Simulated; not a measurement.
# S2Nb, B3LYP: a self-consistent calculation at fixed positions

Program: an electronic-structure code (development build), plane waves with its own PAW datasets. The cell is strained, with displaced atoms. It was generated, and needn't be a real material.

## Input

Lengths are in Å, energies in eV and positions fractional. Keys for the starting density, mixing and convergence are left out.

```yaml
crystal:
  lattice:
    - [3.403743, 0.012552, 0.009253]
    - [-1.691001, 2.957994, -0.011632]
    - [-1.681761, 0.9674, 6.055624]
  atoms:
    - { symbol: S, position: [0.335062, 0.801053, 0.763877], spin: 0.0 }
    - { symbol: S, position: [0.757719, 0.215799, 0.263316], spin: 0.0 }
    - { symbol: Nb, position: [0.00704, 0.016122, 0.990926], spin: 0.7 }
  symmetry: { detect: false, time_reversal: true }
kpoints:
  mp_grid: { grid: [4, 4, 2], shift: [0, 0, 0] }
magnetization:
  spin_polarized: true
scf:
  occupations: { method: fermi_dirac }
hamiltonian:
  pseudopotentials: { kind: paw }
  xc: b3lyp
basis:
  ecutwfc: 420
```

## Result

The hybrid ran on the mesh above. Its free energy and density were then corrected to a 6×6×3 mesh, by adding the change that a BLYP run showed between the two meshes.

- Free energy: -6380.0018 eV per cell, -2126.6673 eV per atom (its zero depends on the PAW datasets)
- Valence electrons: 25
- k-points at the start of the run: 20
- Spin: collinear
- Total spin moment of the cell: about 0.2 μB

Electrons near each atom are the smooth valence density's integral over a sphere (radii in Å: S 1.32, Nb 1.40). The spheres may overlap, only waves up to 11 Å⁻¹ are summed, and the values aren't ionic charges. The spin moments are the program's own, from other spheres that don't overlap.

| Atom | Electrons | Spin moment, μB |
|---|---|---|
| S 1 | 5.61 | 0.01 |
| S 2 | 5.35 | -0.01 |
| Nb 3 | 11.43 | 0.13 |

Long-wave Fourier components of the smooth valence density, as the integral over the cell of the density times exp(-iG·r), in electrons:

| h k l | d, Å | Re | Im |
|---|---|---|---|
| 0 0 1 | 6.062 | 10.7 | 0.58 |
| 0 0 2 | 3.031 | 1.43 | 1.70 |
| 0 1 0 | 2.928 | 7.86 | -0.72 |
| 1 0 0 | 2.924 | 5.32 | 0.09 |
| 1 -1 -1 | 2.901 | 6.32 | 0.06 |
| 0 1 1 | 2.814 | 1.76 | 0.37 |
| 1 0 -1 | 2.814 | 1.70 | 0.35 |
| 1 -1 0 | 2.805 | 1.64 | 1.50 |
| 0 1 -1 | 2.489 | 8.74 | -0.73 |
| 1 0 1 | 2.484 | 8.40 | -1.19 |
| 1 -1 -2 | 2.462 | 8.65 | -0.53 |
| 1 -1 1 | 2.296 | 4.59 | 0.56 |
| 1 0 -2 | 2.294 | 5.19 | -0.75 |
| 0 1 2 | 2.292 | 3.81 | 0.23 |

This state isn't known to be the ground state. The atoms' spin moments are those before the correction to the finer mesh.
